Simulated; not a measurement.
# PtNbF6, r2SCAN with spin-orbit coupling: a self-consistent calculation at fixed positions

Program: an electronic-structure code (development build), plane waves with its own PAW datasets. The cell is a known structure type with other elements put in, then strained and with its atoms displaced. It was generated, and needn't be a real material.

## Input

Lengths are in Å, energies in eV and positions fractional. Keys for the starting density, mixing and convergence are left out.

```yaml
crystal:
  lattice:
    - [5.48385, 0.002265, 0.000102]
    - [-2.739963, 4.746865, -2.2e-05]
    - [-0.001217, -3.165299, 4.887999]
  atoms:
    - { symbol: Pt, position: [0.47615, 0.999701, 0.50837] }
    - { symbol: Nb, position: [0.987142, 0.971126, 0.986073], spin: 1, spin_axis: [-0.00021, -0.54355, 0.83938] }
    - { symbol: F, position: [0.346417, 0.487263, 0.217269] }
    - { symbol: F, position: [0.756683, 0.079695, 0.233143] }
    - { symbol: F, position: [0.152136, 0.912366, 0.268888] }
    - { symbol: F, position: [0.680682, 0.52246, 0.759882] }
    - { symbol: F, position: [0.255383, 0.902148, 0.756954] }
    - { symbol: F, position: [0.872978, 0.089929, 0.749631] }
kpoints:
  mp_grid: { grid: [4, 5, 4], shift: [0.0, 0.0, 0.5] }
magnetization:
  noncollinear: true
  spin_orbit: true
scf:
  occupations: { method: fermi_dirac }
hamiltonian:
  pseudopotentials: { kind: paw_fr }
  xc: r2scan
basis:
  ecutwfc: 500
```

## Result

- Free energy: -21928.6266 eV per cell, -2741.0783 eV per atom (its zero depends on the PAW datasets)
- Energy extrapolated to zero smearing: -21928.6084 eV per cell
- Valence electrons: 73
- k-points at the start of the run: 80
- Spin: spinor wavefunctions
- Total spin moment of the cell: about (0.0, 0.5, -0.8) μB

Electrons near each atom are the smooth valence density's integral over a sphere (radii in Å: Pt 1.40, Nb 1.40, F 0.96). The spheres may overlap, only waves up to 11 Å⁻¹ are summed, and the values aren't ionic charges. The spin moments are the program's own, under a smooth weight round each atom that overlaps its neighbours', so an atom can show some of a neighbour's spin and they needn't add up to the total.

| Atom | Electrons | Spin moment (x, y, z), μB |
|---|---|---|
| Pt 1 | 16.87 | 0.00, 0.67, -1.03 |
| Nb 2 | 11.64 | 0.01, -0.29, 0.46 |
| F 3 | 6.72 | 0.00, 0.06, -0.09 |
| F 4 | 6.74 | 0.00, 0.00, 0.00 |
| F 5 | 6.79 | 0.00, 0.05, -0.07 |
| F 6 | 6.82 | 0.00, 0.04, -0.07 |
| F 7 | 6.79 | 0.00, 0.04, -0.06 |
| F 8 | 6.74 | 0.00, 0.00, 0.00 |

Long-wave Fourier components of the smooth valence density, as its integral over the cell times exp(-iG·r), in electrons:

| h k l | d, Å | Re | Im |
|---|---|---|---|
| 0 0 1 | 4.888 | -3.08 | 1.69 |
| 1 0 0 | 4.519 | -2.90 | -1.49 |
| 0 1 -1 | 4.517 | -5.09 | -0.14 |
| 1 -1 0 | 4.516 | -2.26 | -2.76 |
| 1 0 -1 | 3.987 | 27.4 | 1.66 |
| 0 1 0 | 3.985 | 30.0 | 2.41 |
| 1 -1 1 | 3.985 | 29.9 | 2.26 |
| 1 0 1 | 2.902 | 8.96 | 3.38 |
| 0 1 -2 | 2.902 | 10.7 | -1.56 |
| 1 -1 -1 | 2.901 | 9.93 | 2.96 |
| 1 1 -1 | 2.742 | 1.18 | 4.79 |
| 2 -1 0 | 2.742 | 3.89 | 4.43 |
| 1 -2 1 | 2.740 | 1.91 | 0.04 |
| 1 0 -2 | 2.495 | -5.24 | -4.47 |

This state isn't known to be the ground state.
